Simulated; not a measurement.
# Ga2Ni3CuHf2, a composed functional +U: a self-consistent calculation at fixed positions

Program: an electronic-structure code (development build), plane waves with its own PAW datasets. The cell is a crystal's, with a point defect. It was generated, and needn't be a real material.

## Input

Lengths are in Å, energies in eV and positions fractional. Keys for the starting density, mixing and convergence are left out.

```yaml
crystal:
  lattice:
    - [-3.014157, 6.042806, 2.999425]
    - [3.052859, 0.004111, 3.029904]
    - [3.048207, 3.034046, 0.008764]
  atoms:
    - { symbol: Ga, position: [0.012597, 0.997621, 0.002875] }
    - { symbol: Ga, position: [0.499183, 0.484169, 0.025245] }
    - { symbol: Ni, position: [0.106458, 0.354135, 0.26603] }
    - { symbol: Ni, position: [0.635031, 0.889198, 0.27972] }
    - { symbol: Cu, position: [0.403312, 0.125037, 0.733467] }
    - { symbol: Ni, position: [0.884982, 0.617599, 0.744062] }
    - { symbol: Hf, position: [0.256279, 0.714022, 0.501861] }
    - { symbol: Hf, position: [0.754096, 0.236155, 0.516701] }
kpoints:
  mp_grid: { grid: [3, 5, 5], shift: [0.5, 0.5, 0.5] }
magnetization:
  spin_polarized: false
scf:
  occupations: { method: gaussian, width: 0.0296 }
  lower_state_search: "off"
hamiltonian:
  pseudopotentials: { kind: paw }
  xc: { exchange: { slater: 0.85, pbe: 0.15 }, correlation: vwn5 }
  hubbard:
    projectors: all-electron-ortho-atomic
    sites:
      - { species: Cu, l: d, u_eff: 4.0 }
      - { species: Ni, l: d, u_eff: 2.55 }
basis:
  ecutwfc: 420
```

## Result

- Free energy: -62436.7503 eV per cell, -7804.5938 eV per atom (its zero depends on the PAW datasets)
- Energy extrapolated to zero smearing: -62436.7490 eV per cell
- Valence electrons: 151
- k-points at the start of the run: 38
- Spin: not polarised

Electrons near each atom are the smooth valence density's integral over a sphere (radii in Å: Ga 1.40, Ni 1.38, Cu 1.40, Hf 1.40). The spheres may overlap, only waves up to 11 Å⁻¹ are summed, and the values aren't ionic charges.

| Atom | Electrons |
|---|---|
| Ga 1 | 12.35 |
| Ga 2 | 12.34 |
| Ni 3 | 18.00 |
| Ni 4 | 17.96 |
| Cu 5 | 19.03 |
| Ni 6 | 17.91 |
| Hf 7 | 24.14 |
| Hf 8 | 24.30 |

Eigenvalues of the Hubbard occupation matrices (for one spin):

- Ni 3 3d: 0.89 0.89 0.89 0.90 0.90
- Ni 4 3d: 0.89 0.89 0.90 0.90 0.90
- Cu 5 3d: 0.96 0.97 0.97 0.98 0.98
- Ni 6 3d: 0.88 0.89 0.90 0.90 0.90

Long-wave Fourier components of the smooth valence density, as its integral over the cell times exp(-iG·r), in electrons:

| h k l | d, Å | Re | Im |
|---|---|---|---|
| 1 0 0 | 6.959 | -0.25 | 2.22 |
| 0 1 1 | 3.675 | 1.30 | -0.87 |
| 1 0 1 | 3.655 | 1.02 | -3.59 |
| 0 1 0 | 3.651 | -0.11 | -4.71 |
| 1 1 1 | 3.509 | -16.3 | -5.71 |
| 1 -1 0 | 3.503 | -22.3 | 4.73 |
| 0 0 1 | 3.496 | -24.8 | 1.62 |
| 2 0 0 | 3.480 | -9.59 | 1.35 |
| 1 -1 -1 | 3.041 | -2.16 | -2.68 |
| 2 0 1 | 3.027 | -1.89 | 0.02 |
| 1 1 0 | 3.018 | -2.30 | 6.25 |
| 2 -1 0 | 2.781 | 2.96 | 1.91 |
| 2 1 1 | 2.777 | -7.38 | 7.84 |
| 1 0 -1 | 2.772 | 2.39 | 0.89 |

This state isn't known to be the ground state.
